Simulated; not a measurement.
# In4N4, PBE with spin-orbit coupling: a self-consistent calculation at fixed positions

Program: an electronic-structure code (development build), plane waves with its own PAW datasets. The cell is strained, with displaced atoms. It was generated, and needn't be a real material.

## Input

Lengths are in Å, energies in eV and positions fractional. Keys for the starting density, mixing and convergence are left out.

```yaml
crystal:
  lattice:
    - [5.542972, 3.136374, 0.168086]
    - [-1.798454, 3.051151, -0.015201]
    - [0.147672, 0.056975, 5.611555]
  atoms:
    - { symbol: In, position: [0.15558, 0.481884, 0.994606] }
    - { symbol: In, position: [0.688755, 0.976081, 0.027765] }
    - { symbol: In, position: [0.330948, 0.04593, 0.494845] }
    - { symbol: In, position: [0.829015, 0.499933, 0.493184] }
    - { symbol: "N", position: [0.161845, 0.460323, 0.35492] }
    - { symbol: "N", position: [0.669045, 0.023125, 0.38847] }
    - { symbol: "N", position: [0.323548, 0.963278, 0.826611] }
    - { symbol: "N", position: [0.844814, 0.482919, 0.879319] }
kpoints:
  mp_grid: { grid: [3, 5, 3], shift: [0.5, 0.0, 0.0] }
magnetization:
  noncollinear: true
  spin_orbit: true
scf:
  occupations: { method: fermi_dirac }
hamiltonian:
  pseudopotentials: { kind: paw_fr }
  xc: pbe
basis:
  ecutwfc: 420
```

## Result

- Free energy: -23932.2978 eV per cell, -2991.5372 eV per atom (its zero depends on the PAW datasets)
- Energy extrapolated to zero smearing: -23932.2942 eV per cell
- Valence electrons: 72
- k-points at the start of the run: 23
- Spin: spinor wavefunctions, with every site's spin moment under 0.01 μB

Electrons near each atom are the smooth valence density's integral over a sphere (radii in Å: In 1.40, N 1.02). The spheres may overlap, only waves up to 11 Å⁻¹ are summed, and the values aren't ionic charges.

| Atom | Electrons |
|---|---|
| In 1 | 11.79 |
| In 2 | 11.69 |
| In 3 | 11.99 |
| In 4 | 11.71 |
| N 5 | 4.88 |
| N 6 | 4.91 |
| N 7 | 4.85 |
| N 8 | 4.85 |

Long-wave Fourier components of the smooth valence density, as the integral over the cell of the density times exp(-iG·r), in electrons:

| h k l | d, Å | Re | Im |
|---|---|---|---|
| 1 0 0 | 6.361 | 2.66 | 0.88 |
| 0 0 1 | 5.605 | -0.99 | -1.61 |
| 1 0 1 | 4.323 | 5.37 | 1.16 |
| 1 0 -1 | 4.097 | 0.57 | 0.65 |
| 0 1 0 | 3.541 | -0.39 | -3.18 |
| 2 0 0 | 3.180 | -24.3 | 0.40 |
| 1 -1 0 | 3.117 | -18.8 | 0.84 |
| 1 1 0 | 3.071 | -24.4 | -0.50 |
| 0 1 -1 | 3.005 | -0.03 | 3.78 |
| 0 1 1 | 2.983 | -2.69 | 2.97 |
| 2 0 1 | 2.833 | -8.50 | -15.4 |
| 0 0 2 | 2.803 | 25.9 | 11.7 |
| 1 -1 1 | 2.764 | 8.20 | 18.2 |
| 1 1 1 | 2.716 | 9.88 | 16.5 |

This state isn't known to be the ground state.
